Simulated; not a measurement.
# SrCd2Sn2, PBE: a self-consistent calculation at fixed positions

Program: an electronic-structure code (development build), plane waves with its own PAW datasets. The cell is a known structure type with other elements put in, then strained and with its atoms displaced. It was generated, and needn't be a real material.

## Input

Lengths are in Å, energies in eV and positions fractional. Keys for the starting density, mixing and convergence are left out.

```yaml
crystal:
  lattice:
    - [2.285598, 3.933868, 0.021499]
    - [-2.265313, 3.922157, -0.100538]
    - [0.202713, -0.075801, 7.917637]
  atoms:
    - { symbol: Sr, position: [0.983348, 0.989676, 0.996304] }
    - { symbol: Cd, position: [0.333457, 0.312569, 0.637717] }
    - { symbol: Cd, position: [0.639028, 0.658152, 0.355025] }
    - { symbol: Sn, position: [0.318824, 0.322088, 0.2444] }
    - { symbol: Sn, position: [0.657253, 0.678637, 0.75117] }
kpoints:
  mp_grid: { grid: [5, 5, 3], shift: [0.0, 0.5, 0.5] }
magnetization:
  spin_polarized: false
scf:
  occupations: { method: fermi_dirac }
  lower_state_search: "off"
hamiltonian:
  pseudopotentials: { kind: paw }
  xc: pbe
basis:
  ecutwfc: 420
```

## Result

- Free energy: -32102.1611 eV per cell, -6420.4322 eV per atom (its zero depends on the PAW datasets)
- Energy extrapolated to zero smearing: -32102.1014 eV per cell
- Valence electrons: 78
- k-points at the start of the run: 38
- Spin: not polarised

Electrons near each atom are the smooth valence density's integral over a sphere (radii in Å: Sr 1.40, Cd 1.40, Sn 1.40). The spheres may overlap, only waves up to 11 Å⁻¹ are summed, and the values aren't ionic charges.

| Atom | Electrons |
|---|---|
| Sr 1 | 8.09 |
| Cd 2 | 18.80 |
| Cd 3 | 18.80 |
| Sn 4 | 12.37 |
| Sn 5 | 12.37 |

Long-wave Fourier components of the smooth valence density, as its integral over the cell times exp(-iG·r), in electrons:

| h k l | d, Å | Re | Im |
|---|---|---|---|
| 0 0 1 | 7.908 | -14.4 | -0.33 |
| 0 0 2 | 3.954 | -20.3 | -0.56 |
| 1 0 0 | 3.945 | -21.5 | -1.64 |
| 1 1 0 | 3.927 | -19.5 | -2.35 |
| 0 1 0 | 3.925 | -17.1 | -0.92 |
| 0 1 -1 | 3.595 | 10.5 | -0.85 |
| 1 0 1 | 3.581 | 18.6 | 2.48 |
| 1 1 -1 | 3.546 | 18.7 | 4.39 |
| 1 1 1 | 3.490 | 8.37 | -0.07 |
| 1 0 -1 | 3.481 | 13.0 | 0.89 |
| 0 1 1 | 3.441 | 17.2 | 3.56 |
| 0 1 -2 | 2.866 | 36.8 | 1.03 |
| 1 0 2 | 2.844 | -6.38 | -0.97 |
| 1 1 -2 | 2.814 | -7.26 | -1.75 |

This state isn't known to be the ground state.
